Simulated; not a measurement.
# O3LaV, r2SCAN: a self-consistent calculation at fixed positions

Program: an electronic-structure code (development build), plane waves with its own PAW datasets. The cell matches entry 4124856 of the Crystallography Open Database, at 1.047 times its volume per atom.

## Input

Lengths are in Å, energies in eV and positions fractional. Keys for the starting density, mixing and convergence are left out.

```yaml
crystal:
  lattice:
    - [3.96981505, 0.0, 0.0]
    - [0.0, 3.96981505, 0.0]
    - [0.0, 0.0, 3.96981505]
  atoms:
    - { symbol: O, position: [0.5, 0.5, 0.0] }
    - { symbol: O, position: [0.0, 0.5, 0.5] }
    - { symbol: O, position: [0.5, 0.0, 0.5] }
    - { symbol: La, position: [0.0, 0.0, 0.0] }
    - { symbol: V, position: [0.5, 0.5, 0.5] }
kpoints:
  mp_grid: { grid: [5, 5, 5], shift: [0.0, 0.0, 0.0] }
magnetization:
  spin_polarized: false
scf:
  occupations: { method: cold, width: 0.0193 }
  lower_state_search: "off"
hamiltonian:
  pseudopotentials: { kind: paw }
  xc: r2scan
basis:
  ecutwfc: 500
```

## Result

- Free energy: -10895.2122 eV per cell, -2179.0424 eV per atom (its zero depends on the PAW datasets)
- Energy extrapolated to zero smearing: -10895.2119 eV per cell
- Valence electrons: 42
- k-points at the start of the run: 10
- Spin: not polarised

Electrons near each atom are the smooth valence density's integral over a sphere (radii in Å: O 0.95, La 1.40, V 1.40). The spheres may overlap, only waves up to 11 Å⁻¹ are summed, and the values aren't ionic charges.

| Atom | Electrons |
|---|---|
| O 1 | 5.73 |
| O 2 | 5.73 |
| O 3 | 5.73 |
| La 4 | 8.05 |
| V 5 | 13.05 |

Long-wave Fourier components of the smooth valence density, as the integral over the cell of the density times exp(-iG·r), in electrons:

| h k l | d, Å | Re | Im |
|---|---|---|---|
| 0 0 1 | 3.970 | -9.11 | 0.00 |
| 0 1 0 | 3.970 | -9.11 | 0.00 |
| 1 0 0 | 3.970 | -9.11 | 0.00 |
| 0 1 1 | 2.807 | 7.07 | 0.00 |
| 0 1 -1 | 2.807 | 7.07 | 0.00 |
| 1 0 1 | 2.807 | 7.07 | 0.00 |
| 1 0 -1 | 2.807 | 7.07 | 0.00 |
| 1 1 0 | 2.807 | 7.07 | 0.00 |
| 1 -1 0 | 2.807 | 7.07 | 0.00 |
| 1 1 1 | 2.292 | 6.48 | 0.00 |
| 1 1 -1 | 2.292 | 6.48 | 0.00 |
| 1 -1 1 | 2.292 | 6.48 | 0.00 |
| 1 -1 -1 | 2.292 | 6.48 | 0.00 |
| 0 0 2 | 1.985 | 15.9 | 0.00 |

This state isn't known to be the ground state.
